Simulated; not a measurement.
# Ba2PdO3, PBE: a self-consistent calculation at fixed positions

Program: an electronic-structure code (development build), plane waves with its own PAW datasets. The cell is strained, with displaced atoms. It was generated, and needn't be a real material.

## Input

Lengths are in Å, energies in eV and positions fractional. Keys for the starting density, mixing and convergence are left out.

```yaml
crystal:
  lattice:
    - [0.015521, -0.05706, 3.768972]
    - [0.008955, -4.381194, 0.060686]
    - [6.918799, 2.204493, -1.887853]
  atoms:
    - { symbol: Ba, position: [0.375642, 0.314331, 0.700269] }
    - { symbol: Ba, position: [0.644869, 0.595993, 0.280847] }
    - { symbol: Pd, position: [0.987681, 0.990919, 0.006785] }
    - { symbol: O, position: [0.987474, 0.496139, 0.027752] }
    - { symbol: O, position: [0.165193, 0.078035, 0.283005] }
    - { symbol: O, position: [0.822226, 0.819861, 0.681997] }
kpoints:
  mp_grid: { grid: [5, 4, 3], shift: [0.5, 0.0, 0.0] }
magnetization:
  spin_polarized: false
scf:
  occupations: { method: fermi_dirac, width: 0.0569 }
  lower_state_search: "off"
hamiltonian:
  pseudopotentials: { kind: paw }
  xc: pbe
basis:
  ecutwfc: 420
```

## Result

- Free energy: -20577.9488 eV per cell, -3429.6581 eV per atom (its zero depends on the PAW datasets)
- Energy extrapolated to zero smearing: -20577.9375 eV per cell
- Valence electrons: 56
- k-points at the start of the run: 31
- Spin: not polarised

Electrons near each atom are the smooth valence density's integral over a sphere (radii in Å: Ba 1.40, Pd 1.40, O 0.95). The spheres may overlap, only waves up to 11 Å⁻¹ are summed, and the values aren't ionic charges.

| Atom | Electrons |
|---|---|
| Ba 1 | 7.36 |
| Ba 2 | 7.44 |
| Pd 3 | 17.33 |
| O 4 | 5.58 |
| O 5 | 5.61 |
| O 6 | 5.53 |

Long-wave Fourier components of the smooth valence density, as its integral over the cell times exp(-iG·r), in electrons:

| h k l | d, Å | Re | Im |
|---|---|---|---|
| 0 0 1 | 6.931 | 14.6 | -2.34 |
| 0 1 0 | 4.181 | 9.08 | 1.13 |
| 0 1 -1 | 4.171 | 7.51 | -0.12 |
| 1 0 0 | 3.643 | 16.6 | 2.05 |
| 1 0 -1 | 3.628 | 19.6 | 2.93 |
| 0 0 2 | 3.465 | 1.90 | -5.38 |
| 0 1 1 | 3.185 | 6.24 | -0.36 |
| 0 1 -2 | 3.172 | 5.36 | 0.19 |
| 1 0 1 | 2.931 | 12.9 | -1.33 |
| 1 0 -2 | 2.909 | 13.2 | 3.96 |
| 1 1 -1 | 2.898 | 21.7 | 3.97 |
| 1 -1 0 | 2.816 | 20.4 | -4.37 |
| 1 1 0 | 2.682 | 2.90 | -0.15 |
| 1 1 -2 | 2.666 | 1.99 | -0.10 |

This state isn't known to be the ground state.
